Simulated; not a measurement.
# Ni5PdMo2, PBE: a self-consistent calculation at fixed positions

Program: an electronic-structure code (development build), plane waves with its own PAW datasets. The cell is a crystal's, with a point defect. It was generated, and needn't be a real material.

## Input

Lengths are in Å, energies in eV and positions fractional. Keys for the starting density, mixing and convergence are left out.

```yaml
crystal:
  lattice:
    - [5.064232, -0.046502, -0.040101]
    - [-0.038825, 4.231457, -0.037812]
    - [-0.035223, -0.039779, 4.382604]
  atoms:
    - { symbol: Ni, position: [0.248763, 0.012419, 0.147745] }
    - { symbol: Ni, position: [0.75172, 0.985779, 0.163818] }
    - { symbol: Pd, position: [0.72881, 0.488144, 0.826531] }
    - { symbol: Ni, position: [0.259624, 0.50115, 0.855374] }
    - { symbol: Ni, position: [0.997978, 0.511236, 0.338113] }
    - { symbol: Ni, position: [0.493779, 0.990988, 0.647933] }
    - { symbol: Mo, position: [0.98983, 0.987663, 0.657262] }
    - { symbol: Mo, position: [0.500943, 0.499944, 0.347561] }
kpoints:
  mp_grid: { grid: [4, 4, 4], shift: [0.5, 0.0, 0.0] }
magnetization:
  spin_polarized: false
scf:
  occupations: { method: gaussian, width: 0.0792 }
  lower_state_search: "off"
hamiltonian:
  pseudopotentials: { kind: paw }
  xc: pbe
basis:
  ecutwfc: 420
```

## Result

- Free energy: -46083.1599 eV per cell, -5760.3950 eV per atom (its zero depends on the PAW datasets)
- Energy extrapolated to zero smearing: -46083.1467 eV per cell
- Valence electrons: 136
- k-points at the start of the run: 32
- Spin: not polarised

Electrons near each atom are the smooth valence density's integral over a sphere (radii in Å: Ni 1.38, Pd 1.40, Mo 1.40). The spheres may overlap, only waves up to 11 Å⁻¹ are summed, and the values aren't ionic charges.

| Atom | Electrons |
|---|---|
| Ni 1 | 18.12 |
| Ni 2 | 18.18 |
| Pd 3 | 18.02 |
| Ni 4 | 18.20 |
| Ni 5 | 18.17 |
| Ni 6 | 18.27 |
| Mo 7 | 12.97 |
| Mo 8 | 13.11 |

Long-wave Fourier components of the smooth valence density, as its integral over the cell times exp(-iG·r), in electrons:

| h k l | d, Å | Re | Im |
|---|---|---|---|
| 1 0 0 | 5.063 | -2.71 | -0.67 |
| 0 0 1 | 4.382 | 4.47 | -1.35 |
| 0 1 0 | 4.230 | 1.12 | 1.98 |
| 1 0 -1 | 3.340 | -1.11 | 7.58 |
| 1 0 1 | 3.287 | 1.35 | -16.2 |
| 1 -1 0 | 3.276 | -7.41 | 0.67 |
| 1 1 0 | 3.217 | -10.3 | 2.64 |
| 0 1 -1 | 3.071 | 0.00 | 6.72 |
| 0 1 1 | 3.016 | 1.19 | -10.1 |
| 1 -1 1 | 2.629 | 7.65 | 2.26 |
| 1 1 -1 | 2.624 | 6.85 | -2.94 |
| 1 -1 -1 | 2.619 | 10.1 | 2.66 |
| 1 1 1 | 2.564 | 7.72 | 6.67 |
| 2 0 0 | 2.531 | -9.46 | 0.97 |

This state isn't known to be the ground state.
